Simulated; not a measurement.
# GeBr2, a composed functional: a self-consistent calculation at fixed positions

Program: an electronic-structure code (development build), plane waves with its own PAW datasets. The cell is a known structure type with other elements put in, then strained and with its atoms displaced. It was generated, and needn't be a real material.

## Input

Lengths are in Å, energies in eV and positions fractional. Keys for the starting density, mixing and convergence are left out.

```yaml
crystal:
  lattice:
    - [1.916785, 3.291681, 0.023335]
    - [-1.902474, 3.283419, 0.017484]
    - [0.009618, 0.038746, 6.162238]
  atoms:
    - { symbol: Ge, position: [0.96394, 0.022792, 0.975589] }
    - { symbol: Br, position: [0.365366, 0.32854, 0.241273] }
    - { symbol: Br, position: [0.660236, 0.658592, 0.753508] }
kpoints:
  mp_grid: { grid: [5, 6, 3], shift: [0.0, 0.5, 0.5] }
magnetization:
  spin_polarized: false
scf:
  occupations: { method: fermi_dirac, width: 0.0112 }
  lower_state_search: "off"
hamiltonian:
  pseudopotentials: { kind: paw }
  xc: { exchange: { rpbe: 0.16, b88: 0.84 }, correlation: lyp }
basis:
  ecutwfc: 420
```

## Result

- Free energy: -9893.1905 eV per cell, -3297.7302 eV per atom (its zero depends on the PAW datasets)
- Energy extrapolated to zero smearing: -9893.1905 eV per cell
- Valence electrons: 28
- k-points at the start of the run: 45
- Spin: not polarised

Electrons near each atom are the smooth valence density's integral over a sphere (radii in Å: Ge 1.40, Br 1.40). The spheres may overlap, only waves up to 11 Å⁻¹ are summed, and the values aren't ionic charges.

| Atom | Electrons |
|---|---|
| Ge 1 | 12.77 |
| Br 2 | 6.10 |
| Br 3 | 6.21 |

Long-wave Fourier components of the smooth valence density, as its integral over the cell times exp(-iG·r), in electrons:

| h k l | d, Å | Re | Im |
|---|---|---|---|
| 0 0 1 | 6.162 | 12.7 | 1.84 |
| 1 0 0 | 3.309 | 5.80 | 2.55 |
| 0 1 0 | 3.296 | 6.56 | -1.54 |
| 1 1 0 | 3.287 | 7.48 | 0.92 |
| 0 0 2 | 3.081 | 3.32 | 2.75 |
| 1 0 1 | 2.926 | 4.29 | 3.79 |
| 1 1 1 | 2.916 | 14.2 | 2.09 |
| 0 1 1 | 2.911 | 4.67 | -0.17 |
| 1 0 -1 | 2.904 | 13.6 | 0.22 |
| 0 1 -1 | 2.902 | 13.6 | -2.61 |
| 1 1 -1 | 2.885 | 4.39 | -0.37 |
| 1 0 2 | 2.265 | 8.37 | 4.00 |
| 1 1 2 | 2.262 | 8.81 | 3.09 |
| 0 1 2 | 2.255 | 9.05 | 1.41 |

This state isn't known to be the ground state.
